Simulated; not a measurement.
# WCu2Se4, a composed functional: a self-consistent calculation at fixed positions

Program: an electronic-structure code (development build), plane waves with its own PAW datasets. The cell is a known structure type with other elements put in, at an estimated volume. It was generated, and needn't be a real material.

## Input

Lengths are in Å, energies in eV and positions fractional. Keys for the starting density, mixing and convergence are left out.

```yaml
crystal:
  lattice:
    - [0.0, 5.69771, 0.0]
    - [5.69771, 0.0, 0.0]
    - [2.848855, 2.848855, -5.268698]
  atoms:
    - { symbol: W, position: [0.0, 0.0, 0.0] }
    - { symbol: Cu, position: [0.0, 0.5, 0.0] }
    - { symbol: Cu, position: [0.5, 0.0, 0.0] }
    - { symbol: Se, position: [0.357, 0.357, 0.7622] }
    - { symbol: Se, position: [0.643, 0.1192, 0.2378] }
    - { symbol: Se, position: [0.8808, 0.8808, 0.7622] }
    - { symbol: Se, position: [0.1192, 0.643, 0.2378] }
kpoints:
  mp_grid: { grid: [4, 4, 4], shift: [0.0, 0.0, 0.0] }
magnetization:
  spin_polarized: false
scf:
  occupations: { method: fermi_dirac }
  lower_state_search: "off"
hamiltonian:
  pseudopotentials: { kind: paw }
  xc: { exchange: r2scan, correlation: pbe }
basis:
  ecutwfc: 500
```

## Result

- Free energy: -45569.3371 eV per cell, -6509.9053 eV per atom (its zero depends on the PAW datasets)
- Energy extrapolated to zero smearing: -45569.3367 eV per cell
- Valence electrons: 116
- k-points at the start of the run: 13
- Spin: not polarised

Electrons near each atom are the smooth valence density's integral over a sphere (radii in Å: W 1.40, Cu 1.40, Se 1.40). The spheres may overlap, only waves up to 11 Å⁻¹ are summed, and the values aren't ionic charges.

| Atom | Electrons |
|---|---|
| W 1 | 12.87 |
| Cu 2 | 18.76 |
| Cu 3 | 18.76 |
| Se 4 | 15.29 |
| Se 5 | 15.29 |
| Se 6 | 15.29 |
| Se 7 | 15.29 |

Long-wave Fourier components of the smooth valence density, as its integral over the cell times exp(-iG·r), in electrons:

| h k l | d, Å | Re | Im |
|---|---|---|---|
| 0 0 1 | 5.269 | 49.7 | 0.00 |
| 0 1 0 | 5.012 | 13.8 | 0.00 |
| 0 1 1 | 5.012 | 13.8 | 0.00 |
| 1 0 0 | 5.012 | 13.8 | 0.00 |
| 1 0 1 | 5.012 | 13.8 | 0.00 |
| 1 1 1 | 4.029 | -22.6 | 0.00 |
| 1 -1 0 | 4.029 | -22.6 | 0.00 |
| 1 1 0 | 3.200 | -22.1 | 44.9 |
| 1 1 2 | 3.200 | -22.1 | -44.9 |
| 1 -1 1 | 3.200 | -22.1 | 44.9 |
| 1 -1 -1 | 3.200 | -22.1 | -44.9 |
| 0 1 2 | 2.990 | 5.16 | 0.00 |
| 0 1 -1 | 2.990 | 5.16 | 0.00 |
| 1 0 2 | 2.990 | 5.16 | 0.00 |

This state isn't known to be the ground state.
